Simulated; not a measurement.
# Y4, PBE: a self-consistent calculation at fixed positions

Program: an electronic-structure code (development build), plane waves with its own PAW datasets. The cell is a known structure type with other elements put in, then strained and with its atoms displaced. It was generated, and needn't be a real material.

## Input

Lengths are in Å, energies in eV and positions fractional. Keys for the starting density, mixing and convergence are left out.

```yaml
crystal:
  lattice:
    - [1.754037, 3.021468, 0.011609]
    - [-1.763623, 3.027003, -0.004211]
    - [0.051229, 0.013832, 11.365603]
  atoms:
    - { symbol: "Y", position: [0.983257, 0.002448, 0.009607] }
    - { symbol: "Y", position: [0.995341, 0.996954, 0.49733] }
    - { symbol: "Y", position: [0.363346, 0.288416, 0.75404] }
    - { symbol: "Y", position: [0.716954, 0.685225, 0.27149] }
kpoints:
  mp_grid: { grid: [6, 6, 2], shift: [0.0, 0.0, 0.5] }
magnetization:
  spin_polarized: false
scf:
  occupations: { method: fermi_dirac }
  lower_state_search: "off"
hamiltonian:
  pseudopotentials: { kind: paw }
  xc: pbe
basis:
  ecutwfc: 420
```

## Result

- Free energy: -15394.4902 eV per cell, -3848.6226 eV per atom (its zero depends on the PAW datasets)
- Energy extrapolated to zero smearing: -15394.3943 eV per cell
- Valence electrons: 44
- k-points at the start of the run: 36
- Spin: not polarised

Electrons near each atom are the smooth valence density's integral over a sphere (radii in Å: Y 1.40). The spheres may overlap, only waves up to 11 Å⁻¹ are summed, and the values aren't ionic charges.

| Atom | Electrons |
|---|---|
| Y 1 | 8.90 |
| Y 2 | 8.98 |
| Y 3 | 8.90 |
| Y 4 | 8.97 |

Long-wave Fourier components of the smooth valence density, as its integral over the cell times exp(-iG·r), in electrons:

| h k l | d, Å | Re | Im |
|---|---|---|---|
| 0 0 1 | 11.365 | -1.16 | -0.71 |
| 0 0 2 | 5.683 | 0.26 | 2.04 |
| 0 0 3 | 3.788 | 2.00 | -2.04 |
| 0 1 0 | 3.045 | 7.20 | -0.24 |
| 1 0 0 | 3.037 | 5.98 | 1.87 |
| 1 1 0 | 3.024 | 3.15 | 1.94 |
| 0 1 -1 | 2.946 | -9.34 | -1.33 |
| 1 0 1 | 2.940 | 8.78 | -3.03 |
| 0 1 1 | 2.936 | 9.72 | -0.55 |
| 1 0 -1 | 2.927 | -8.75 | 2.22 |
| 1 1 1 | 2.924 | -6.52 | 1.49 |
| 1 1 -1 | 2.921 | 7.38 | -0.05 |
| 0 0 4 | 2.841 | 18.6 | -3.83 |
| 0 1 -2 | 2.691 | 12.8 | 1.33 |

This state isn't known to be the ground state.
